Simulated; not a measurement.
# KF3CoSb2Na2O2Rh, a composed functional: a self-consistent calculation at fixed positions

Program: an electronic-structure code (development build), plane waves with its own PAW datasets. The cell is a stack of two films. It was generated, and needn't be a real material.

## Input

Lengths are in Å, energies in eV and positions fractional. Keys for the starting density, mixing and convergence are left out.

```yaml
crystal:
  lattice:
    - [3.997161, -0.037946, -0.029714]
    - [-0.037946, 4.10881, -0.033241]
    - [-0.09712, -0.108648, 12.823356]
  atoms:
    - { symbol: K, position: [0.392812, 0.945538, 0.234525], spin: 0.15 }
    - { symbol: F, position: [0.377979, 0.424454, 0.074197], spin: 0.15 }
    - { symbol: F, position: [0.880844, 0.946049, 0.07782], spin: 0.15 }
    - { symbol: F, position: [0.884868, 0.43883, 0.226294], spin: 0.15 }
    - { symbol: Co, position: [0.897555, 0.432071, 0.076793], spin: 0.15 }
    - { symbol: Sb, position: [0.415895, 0.349789, 0.73763], spin: 0.15 }
    - { symbol: Sb, position: [0.912926, 0.840148, 0.431355], spin: 0.15 }
    - { symbol: Na, position: [0.411058, 0.337914, 0.494564], spin: 0.15 }
    - { symbol: Na, position: [0.924976, 0.855955, 0.658988], spin: 0.15 }
    - { symbol: O, position: [0.917626, 0.328776, 0.884096], spin: 0.15 }
    - { symbol: O, position: [0.417689, 0.822452, 0.881952], spin: 0.15 }
    - { symbol: Rh, position: [0.905938, 0.849659, 0.88589], spin: 0.15 }
kpoints:
  mp_grid: { grid: [5, 5, 2], shift: [0.5, 0.0, 0.5] }
magnetization:
  spin_polarized: true
scf:
  occupations: { method: fermi_dirac }
  lower_state_search: "off"
hamiltonian:
  pseudopotentials: { kind: paw }
  xc: { exchange: { slater: 0.29, b88: 0.71 }, correlation: lyp }
basis:
  ecutwfc: 420
```

## Result

- Free energy: -32354.6240 eV per cell, -2696.2187 eV per atom (its zero depends on the PAW datasets)
- Valence electrons: 124
- Spin: collinear
- Total spin moment of the cell: about -3.0 μB

Electrons near each atom are the smooth valence density's integral over a sphere (radii in Å: K 1.40, F 0.96, Co 1.39, Sb 1.40, Na 1.40, O 0.95, Rh 1.40). The spheres may overlap, only waves up to 11 Å⁻¹ are summed, and the values aren't ionic charges. The spin moments are the program's own, from other spheres that don't overlap.

| Atom | Electrons | Spin moment, μB |
|---|---|---|
| K 1 | 7.85 | 0.00 |
| F 2 | 6.69 | -0.13 |
| F 3 | 6.70 | -0.10 |
| F 4 | 6.68 | -0.09 |
| Co 5 | 16.53 | -2.54 |
| Sb 6 | 12.88 | 0.01 |
| Sb 7 | 13.09 | 0.03 |
| Na 8 | 8.40 | 0.00 |
| Na 9 | 8.47 | 0.00 |
| O 10 | 5.53 | 0.01 |
| O 11 | 5.53 | -0.01 |
| Rh 12 | 16.33 | -0.02 |

Long-wave Fourier components of the smooth valence density, as its integral over the cell times exp(-iG·r), in electrons:

| h k l | d, Å | Re | Im |
|---|---|---|---|
| 0 0 1 | 12.821 | 22.3 | 4.67 |
| 0 0 2 | 6.410 | 6.36 | 0.05 |
| 0 0 3 | 4.274 | -15.0 | -16.6 |
| 0 1 0 | 4.108 | -4.55 | 3.83 |
| 1 0 0 | 3.996 | 21.9 | 15.3 |
| 0 1 -1 | 3.931 | -6.37 | -8.12 |
| 0 1 1 | 3.893 | -11.8 | 2.88 |
| 1 0 -1 | 3.832 | 8.62 | 15.4 |
| 1 0 1 | 3.799 | 16.9 | 4.68 |
| 0 1 -2 | 3.485 | 14.7 | -14.6 |
| 0 1 2 | 3.433 | -19.2 | 20.1 |
| 1 0 -2 | 3.415 | 13.6 | 6.08 |
| 1 0 2 | 3.368 | 11.5 | 9.85 |
| 0 0 4 | 3.205 | -8.38 | 5.64 |

This state isn't known to be the ground state.
